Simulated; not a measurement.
# Rh3LaSi2, r2SCAN: a self-consistent calculation at fixed positions

Program: an electronic-structure code (development build), plane waves with its own PAW datasets. The cell is a known structure type with other elements put in, at an estimated volume. It was generated, and needn't be a real material.

## Input

Lengths are in Å, energies in eV and positions fractional. Keys for the starting density, mixing and convergence are left out.

```yaml
crystal:
  lattice:
    - [5.874063, 0.0, 0.0]
    - [-2.937032, 5.087091, 0.0]
    - [0.0, 0.0, 3.365025]
  atoms:
    - { symbol: Rh, position: [0.5, 0.0, 0.5] }
    - { symbol: Rh, position: [0.5, 0.5, 0.5] }
    - { symbol: Rh, position: [0.0, 0.5, 0.5] }
    - { symbol: La, position: [0.0, 0.0, 0.0] }
    - { symbol: Si, position: [0.3333, 0.6667, 0.0] }
    - { symbol: Si, position: [0.6666, 0.3333, 0.0] }
kpoints:
  mp_grid: { grid: [4, 4, 5], shift: [0.0, 0.0, 0.0] }
magnetization:
  spin_polarized: false
scf:
  occupations: { method: fermi_dirac }
  lower_state_search: "off"
hamiltonian:
  pseudopotentials: { kind: paw }
  xc: r2scan
basis:
  ecutwfc: 500
```

## Result

- Free energy: -26794.6274 eV per cell, -4465.7712 eV per atom (its zero depends on the PAW datasets)
- Energy extrapolated to zero smearing: -26794.5878 eV per cell
- Valence electrons: 70
- k-points at the start of the run: 21
- Spin: not polarised

Electrons near each atom are the smooth valence density's integral over a sphere (radii in Å: Rh 1.40, La 1.40, Si 1.40). The spheres may overlap, only waves up to 11 Å⁻¹ are summed, and the values aren't ionic charges.

| Atom | Electrons |
|---|---|
| Rh 1 | 16.58 |
| Rh 2 | 16.59 |
| Rh 3 | 16.59 |
| La 4 | 8.18 |
| Si 5 | 4.02 |
| Si 6 | 4.02 |

Long-wave Fourier components of the smooth valence density, as its integral over the cell times exp(-iG·r), in electrons:

| h k l | d, Å | Re | Im |
|---|---|---|---|
| 0 1 0 | 5.087 | -9.56 | 0.00 |
| 1 -1 0 | 5.087 | -9.56 | 0.00 |
| 1 0 0 | 5.087 | -9.56 | 0.00 |
| 0 0 1 | 3.365 | -27.6 | 0.00 |
| 1 1 0 | 2.937 | -4.92 | 0.00 |
| 1 -2 0 | 2.937 | -4.92 | 0.00 |
| 2 -1 0 | 2.937 | -4.93 | 0.00 |
| 0 1 1 | 2.807 | 12.7 | 0.00 |
| 0 1 -1 | 2.807 | 12.7 | 0.00 |
| 1 -1 1 | 2.807 | 12.7 | 0.00 |
| 1 -1 -1 | 2.807 | 12.7 | 0.00 |
| 1 0 1 | 2.807 | 12.7 | 0.00 |
| 1 0 -1 | 2.807 | 12.7 | 0.00 |
| 0 2 0 | 2.543 | 29.7 | 0.00 |

This state isn't known to be the ground state.
